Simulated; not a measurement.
# Tb4Zn3Cd, PBE: a self-consistent calculation at fixed positions

Program: an electronic-structure code (development build), plane waves with its own PAW datasets. The cell is a crystal's, with a point defect. It was generated, and needn't be a real material.

## Input

Lengths are in Å, energies in eV and positions fractional. Keys for the starting density, mixing and convergence are left out.

```yaml
crystal:
  lattice:
    - [7.360703, -0.024893, 0.072389]
    - [-0.024893, 7.351334, -0.054755]
    - [0.036194, -0.027377, 3.649666]
  atoms:
    - { symbol: Tb, position: [0.99096, 0.999696, 0.009263], spin: 6.0 }
    - { symbol: Tb, position: [0.003586, 0.501329, 0.998694], spin: 6.0 }
    - { symbol: Tb, position: [0.510422, 0.011154, 0.002843], spin: 6.0 }
    - { symbol: Tb, position: [0.504023, 0.496874, 0.996468], spin: 6.0 }
    - { symbol: Zn, position: [0.25126, 0.239533, 0.505113] }
    - { symbol: Cd, position: [0.252723, 0.740324, 0.489471] }
    - { symbol: Zn, position: [0.744532, 0.242914, 0.488247] }
    - { symbol: Zn, position: [0.757817, 0.754662, 0.499299] }
kpoints:
  mp_grid: { grid: [3, 3, 5], shift: [0.0, 0.5, 0.0] }
magnetization:
  spin_polarized: true
scf:
  occupations: { method: fermi_dirac, width: 0.0157 }
hamiltonian:
  pseudopotentials: { kind: paw }
  xc: pbe
basis:
  ecutwfc: 420
```

## Result

- Free energy: -57988.8420 eV per cell, -7248.6053 eV per atom (its zero depends on the PAW datasets)
- Energy extrapolated to zero smearing: -57988.8360 eV per cell
- Valence electrons: 132
- k-points at the start of the run: 23
- Spin: collinear
- Total spin moment of the cell: about 24.5 μB

Electrons near each atom are the smooth valence density's integral over a sphere (radii in Å: Tb 1.40, Zn 1.40, Cd 1.40). The spheres may overlap, only waves up to 11 Å⁻¹ are summed, and the values aren't ionic charges. The spin moments are the program's own, from other spheres that don't overlap.

| Atom | Electrons | Spin moment, μB |
|---|---|---|
| Tb 1 | 16.74 | 5.89 |
| Tb 2 | 16.74 | 5.89 |
| Tb 3 | 16.75 | 5.88 |
| Tb 4 | 16.74 | 5.89 |
| Zn 5 | 11.17 | 0.02 |
| Cd 6 | 18.86 | 0.01 |
| Zn 7 | 11.22 | 0.02 |
| Zn 8 | 11.19 | 0.01 |

Long-wave Fourier components of the smooth valence density, as its integral over the cell times exp(-iG·r), in electrons:

| h k l | d, Å | Re | Im |
|---|---|---|---|
| 1 0 0 | 7.359 | -0.23 | -5.22 |
| 0 1 0 | 7.351 | 0.40 | 5.98 |
| 1 -1 0 | 5.218 | -6.81 | 0.78 |
| 1 1 0 | 5.184 | 6.91 | 5.23 |
| 2 0 0 | 3.680 | 9.39 | -0.55 |
| 0 2 0 | 3.675 | 9.68 | -4.88 |
| 0 0 1 | 3.649 | 9.48 | -2.04 |
| 2 -1 0 | 3.299 | 1.41 | 7.30 |
| 1 -2 0 | 3.297 | 2.86 | 5.65 |
| 1 0 1 | 3.295 | 0.26 | 6.31 |
| 0 1 -1 | 3.288 | -1.02 | -5.11 |
| 2 1 0 | 3.282 | -2.51 | -5.38 |
| 1 2 0 | 3.280 | -2.22 | 7.96 |
| 0 1 1 | 3.249 | 0.19 | -7.57 |

This state isn't known to be the ground state. An open f shell has many self-consistent states, and a run often ends in a higher one.
